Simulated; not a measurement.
# Au2Se2Be2Na2O4F4, r2SCAN: a self-consistent calculation at fixed positions

Program: an electronic-structure code (development build), plane waves with its own PAW datasets. The cell is a stack of two films. It was generated, and needn't be a real material.

## Input

Lengths are in Å, energies in eV and positions fractional. Keys for the starting density, mixing and convergence are left out.

```yaml
crystal:
  lattice:
    - [4.198914, 0.044148, -0.014964]
    - [-0.053578, 5.086951, -0.015314]
    - [-0.036637, -0.032667, 10.455741]
  atoms:
    - { symbol: Au, position: [0.211953, 0.476414, 0.185873] }
    - { symbol: Au, position: [0.262839, 0.029927, 0.183179] }
    - { symbol: Se, position: [0.773817, 0.262782, 0.292883] }
    - { symbol: Se, position: [0.716372, 0.72094, 0.061875] }
    - { symbol: Be, position: [0.73825, 0.332262, 0.717821] }
    - { symbol: Be, position: [0.644657, 0.424176, 0.423979] }
    - { symbol: Na, position: [0.2075, 0.877966, 0.867802] }
    - { symbol: Na, position: [0.174107, 0.868108, 0.566959] }
    - { symbol: O, position: [0.911563, 0.181551, 0.836879] }
    - { symbol: O, position: [0.503361, 0.599106, 0.543482] }
    - { symbol: O, position: [0.498068, 0.560167, 0.891152] }
    - { symbol: O, position: [0.897744, 0.211199, 0.594141] }
    - { symbol: F, position: [0.40385, 0.046725, 0.710962] }
    - { symbol: F, position: [0.007644, 0.715466, 0.435865] }
    - { symbol: F, position: [0.360508, 0.135845, 0.429771] }
    - { symbol: F, position: [0.023861, 0.631616, 0.71322] }
kpoints:
  mp_grid: { grid: [4, 4, 2], shift: [0.5, 0.5, 0.0] }
magnetization:
  spin_polarized: false
scf:
  occupations: { method: fermi_dirac, width: 0.0315 }
  lower_state_search: "off"
hamiltonian:
  pseudopotentials: { kind: paw }
  xc: r2scan
basis:
  ecutwfc: 500
```

## Result

- Free energy: -45944.2079 eV per cell, -2871.5130 eV per atom (its zero depends on the PAW datasets)
- Energy extrapolated to zero smearing: -45944.1756 eV per cell
- Valence electrons: 144
- k-points at the start of the run: 16
- Spin: not polarised

Electrons near each atom are the smooth valence density's integral over a sphere (radii in Å: Au 1.40, Se 1.40, Be 1.31, Na 1.40, O 0.95, F 0.96). The spheres may overlap, only waves up to 11 Å⁻¹ are summed, and the values aren't ionic charges.

| Atom | Electrons |
|---|---|
| Au 1 | 18.09 |
| Au 2 | 18.03 |
| Se 3 | 15.38 |
| Se 4 | 14.77 |
| Be 5 | 3.13 |
| Be 6 | 3.65 |
| Na 7 | 8.91 |
| Na 8 | 9.94 |
| O 9 | 5.41 |
| O 10 | 5.40 |
| O 11 | 5.34 |
| O 12 | 5.41 |
| F 13 | 6.64 |
| F 14 | 6.68 |
| F 15 | 6.67 |
| F 16 | 6.66 |

Long-wave Fourier components of the smooth valence density, as its integral over the cell times exp(-iG·r), in electrons:

| h k l | d, Å | Re | Im |
|---|---|---|---|
| 0 0 1 | 10.455 | 1.76 | -21.5 |
| 0 0 2 | 5.228 | -17.1 | -17.3 |
| 0 1 0 | 5.087 | 4.60 | 3.55 |
| 0 1 -1 | 4.585 | 11.1 | 3.49 |
| 0 1 1 | 4.564 | -20.0 | 17.7 |
| 1 0 0 | 4.199 | 7.94 | -19.6 |
| 1 0 -1 | 3.906 | -2.59 | -0.28 |
| 1 0 1 | 3.887 | -8.99 | 3.52 |
| 0 1 -2 | 3.657 | -12.1 | 25.6 |
| 0 1 2 | 3.635 | 7.63 | 28.3 |
| 0 0 3 | 3.485 | -24.4 | 8.49 |
| 1 0 -2 | 3.285 | 4.75 | 12.5 |
| 1 0 2 | 3.263 | -19.5 | 11.1 |
| 1 -1 0 | 3.239 | -8.86 | -18.2 |

This state isn't known to be the ground state.
